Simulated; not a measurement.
# EuSe, PBE +U: a self-consistent calculation at fixed positions

Program: an electronic-structure code (development build), plane waves with its own PAW datasets. The cell is a known structure type with other elements put in, at an estimated volume. It was generated, and needn't be a real material.

## Input

Lengths are in Å, energies in eV and positions fractional. Keys for the starting density, mixing and convergence are left out.

```yaml
crystal:
  lattice:
    - [0.0, 3.08348374, 3.08348374]
    - [3.08348374, 0.0, 3.08348374]
    - [3.08348374, 3.08348374, 0.0]
  atoms:
    - { symbol: Eu, position: [0.0, 0.0, 0.0], spin: 7.0 }
    - { symbol: Se, position: [0.5, 0.5, 0.5] }
kpoints:
  mp_grid: { grid: [5, 5, 5], shift: [0.0, 0.0, 0.0] }
magnetization:
  spin_polarized: true
scf:
  occupations: { method: fermi_dirac }
hamiltonian:
  pseudopotentials: { kind: paw }
  xc: pbe
  hubbard:
    projectors: all-electron-ortho-atomic
    sites: [{ species: Eu, l: f, u_eff: 4.06 }]
basis:
  ecutwfc: 420
```

## Result

- Free energy: -14239.4290 eV per cell, -7119.7145 eV per atom (its zero depends on the PAW datasets)
- Energy extrapolated to zero smearing: -14239.4266 eV per cell
- Valence electrons: 33
- k-points at the start of the run: 10
- Spin: collinear
- Total spin moment of the cell: about 7.0 μB

Electrons near each atom are the smooth valence density's integral over a sphere (radii in Å: Eu 1.40, Se 1.40). The spheres may overlap, only waves up to 11 Å⁻¹ are summed, and the values aren't ionic charges. The spin moments are the program's own, from other spheres that don't overlap.

| Atom | Electrons | Spin moment, μB |
|---|---|---|
| Eu 1 | 14.86 | 6.88 |
| Se 2 | 15.15 | -0.06 |

Eigenvalues of the Hubbard occupation matrices (spin up; spin down):

- Eu 1 4f: 0.99 0.99 0.99 0.99 0.99 0.99 0.99; 0.00 0.00 0.00 0.00 0.00 0.00 0.00

Long-wave Fourier components of the smooth valence density, as its integral over the cell times exp(-iG·r), in electrons:

| h k l | d, Å | Re | Im |
|---|---|---|---|
| 1 1 1 | 3.561 | -0.96 | 0.00 |
| 0 0 1 | 3.561 | -0.96 | 0.00 |
| 0 1 0 | 3.561 | -0.96 | 0.00 |
| 1 0 0 | 3.561 | -0.96 | 0.00 |
| 0 1 1 | 3.083 | 21.2 | 0.00 |
| 1 0 1 | 3.083 | 21.2 | 0.00 |
| 1 1 0 | 3.083 | 21.2 | 0.00 |
| 1 1 2 | 2.180 | 15.3 | 0.00 |
| 1 2 1 | 2.180 | 15.3 | 0.00 |
| 1 -1 0 | 2.180 | 15.3 | 0.00 |
| 2 1 1 | 2.180 | 15.3 | 0.00 |
| 0 1 -1 | 2.180 | 15.3 | 0.00 |
| 1 0 -1 | 2.180 | 15.3 | 0.00 |
| 1 -1 1 | 1.859 | -1.77 | 0.00 |

This state isn't known to be the ground state.
